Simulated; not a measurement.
# La2Cu2Ga6, PBE: a self-consistent calculation at fixed positions

Program: an electronic-structure code (development build), plane waves with its own PAW datasets. The cell is strained, with displaced atoms. It was generated, and needn't be a real material.

## Input

Lengths are in Å, energies in eV and positions fractional. Keys for the starting density, mixing and convergence are left out.

```yaml
crystal:
  lattice:
    - [-2.171244, 2.169139, 5.291633]
    - [4.340367, -0.001613, -0.000208]
    - [2.168017, 6.513315, -5.295375]
  atoms:
    - { symbol: La, position: [0.204677, 0.136191, 0.930204] }
    - { symbol: La, position: [0.712097, 0.129765, 0.434662] }
    - { symbol: Cu, position: [0.285193, 0.531203, 0.234148] }
    - { symbol: Cu, position: [0.780701, 0.520235, 0.744002] }
    - { symbol: Ga, position: [0.3205, 0.382604, 0.55478] }
    - { symbol: Ga, position: [0.824223, 0.376309, 0.064041] }
    - { symbol: Ga, position: [0.072177, 0.87155, 0.316232] }
    - { symbol: Ga, position: [0.573893, 0.877462, 0.804652] }
    - { symbol: Ga, position: [0.126277, 0.774325, 0.622831] }
    - { symbol: Ga, position: [0.634549, 0.750618, 0.115] }
kpoints:
  mp_grid: { grid: [4, 5, 3], shift: [0.5, 0.0, 0.5] }
magnetization:
  spin_polarized: false
scf:
  occupations: { method: fermi_dirac }
  lower_state_search: "off"
hamiltonian:
  pseudopotentials: { kind: paw }
  xc: pbe
basis:
  ecutwfc: 420
```

## Result

- Free energy: -48453.6124 eV per cell, -4845.3612 eV per atom (its zero depends on the PAW datasets)
- Energy extrapolated to zero smearing: -48453.5473 eV per cell
- Valence electrons: 138
- k-points at the start of the run: 30
- Spin: not polarised

Electrons near each atom are the smooth valence density's integral over a sphere (radii in Å: La 1.40, Cu 1.40, Ga 1.40). The spheres may overlap, only waves up to 11 Å⁻¹ are summed, and the values aren't ionic charges.

| Atom | Electrons |
|---|---|
| La 1 | 8.19 |
| La 2 | 8.20 |
| Cu 3 | 18.55 |
| Cu 4 | 18.58 |
| Ga 5 | 12.04 |
| Ga 6 | 12.09 |
| Ga 7 | 12.05 |
| Ga 8 | 12.08 |
| Ga 9 | 12.29 |
| Ga 10 | 12.27 |

Long-wave Fourier components of the smooth valence density, as its integral over the cell times exp(-iG·r), in electrons:

| h k l | d, Å | Re | Im |
|---|---|---|---|
| 0 0 1 | 8.036 | 0.34 | 0.43 |
| 1 0 0 | 5.474 | 0.60 | 0.60 |
| 1 0 -1 | 5.293 | 11.8 | 22.3 |
| 0 0 2 | 4.018 | -22.5 | -16.1 |
| 1 -1 -1 | 4.016 | -24.7 | 14.6 |
| 0 1 0 | 4.016 | -22.9 | 17.6 |
| 1 0 1 | 4.015 | -24.9 | 16.3 |
| 1 -1 0 | 3.820 | 0.61 | -0.40 |
| 0 1 1 | 3.817 | -1.71 | 1.45 |
| 1 0 -2 | 3.807 | 0.85 | -1.39 |
| 0 1 -1 | 3.403 | -2.60 | -1.63 |
| 1 -1 -2 | 3.401 | 0.93 | 1.01 |
| 1 -1 1 | 3.071 | 19.0 | 3.11 |
| 0 1 2 | 3.068 | 19.0 | -1.38 |

This state isn't known to be the ground state.
